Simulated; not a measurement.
# Hg2RhHf, r2SCAN with spin-orbit coupling: a self-consistent calculation at fixed positions

Program: an electronic-structure code (development build), plane waves with its own PAW datasets. The cell is a known structure type with other elements put in, then strained and with its atoms displaced. It was generated, and needn't be a real material.

## Input

Lengths are in Å, energies in eV and positions fractional. Keys for the starting density, mixing and convergence are left out.

```yaml
crystal:
  lattice:
    - [0.030836, 3.497362, 3.556838]
    - [3.500831, 0.069306, 3.518368]
    - [3.612317, 3.570379, -0.04218]
  atoms:
    - { symbol: Hg, position: [0.982164, 0.011622, 0.992174] }
    - { symbol: Hg, position: [0.706726, 0.767156, 0.764899] }
    - { symbol: Rh, position: [0.483769, 0.508647, 0.511409] }
    - { symbol: Hf, position: [0.200438, 0.349328, 0.248863] }
kpoints:
  mp_grid: { grid: [5, 5, 4], shift: [0.5, 0.5, 0.5] }
magnetization:
  noncollinear: true
  spin_orbit: true
scf:
  occupations: { method: cold, width: 0.1646 }
hamiltonian:
  pseudopotentials: { kind: paw_fr }
  xc: r2scan
basis:
  ecutwfc: 500
```

## Result

- Free energy: -49721.3154 eV per cell, -12430.3288 eV per atom (its zero depends on the PAW datasets)
- Energy extrapolated to zero smearing: -49721.3173 eV per cell
- Valence electrons: 83
- k-points at the start of the run: 50
- Spin: spinor wavefunctions, with every site's spin moment under 0.01 μB

Electrons near each atom are the smooth valence density's integral over a sphere (radii in Å: Hg 1.40, Rh 1.40, Hf 1.40). The spheres may overlap, only waves up to 11 Å⁻¹ are summed, and the values aren't ionic charges.

| Atom | Electrons |
|---|---|
| Hg 1 | 18.70 |
| Hg 2 | 18.57 |
| Rh 3 | 16.04 |
| Hf 4 | 23.69 |

Long-wave Fourier components of the smooth valence density, as its integral over the cell times exp(-iG·r), in electrons:

| h k l | d, Å | Re | Im |
|---|---|---|---|
| 0 0 1 | 4.166 | 3.74 | -3.44 |
| 1 1 1 | 4.102 | 9.31 | 5.79 |
| 1 0 0 | 4.052 | 4.21 | -4.23 |
| 0 1 0 | 3.994 | -8.14 | -1.67 |
| 1 1 0 | 3.558 | -5.76 | 4.77 |
| 0 1 1 | 3.538 | -3.14 | 12.1 |
| 1 0 1 | 3.497 | -5.84 | -5.85 |
| 1 1 2 | 2.539 | 44.8 | -4.16 |
| 1 0 -1 | 2.538 | 44.0 | 10.6 |
| 0 1 -1 | 2.494 | 41.8 | -10.1 |
| 2 1 1 | 2.494 | 44.0 | 6.35 |
| 1 2 1 | 2.481 | 38.5 | -12.9 |
| 1 -1 0 | 2.438 | 36.7 | 18.9 |
| 0 1 2 | 2.170 | 6.49 | 4.17 |

This state isn't known to be the ground state.
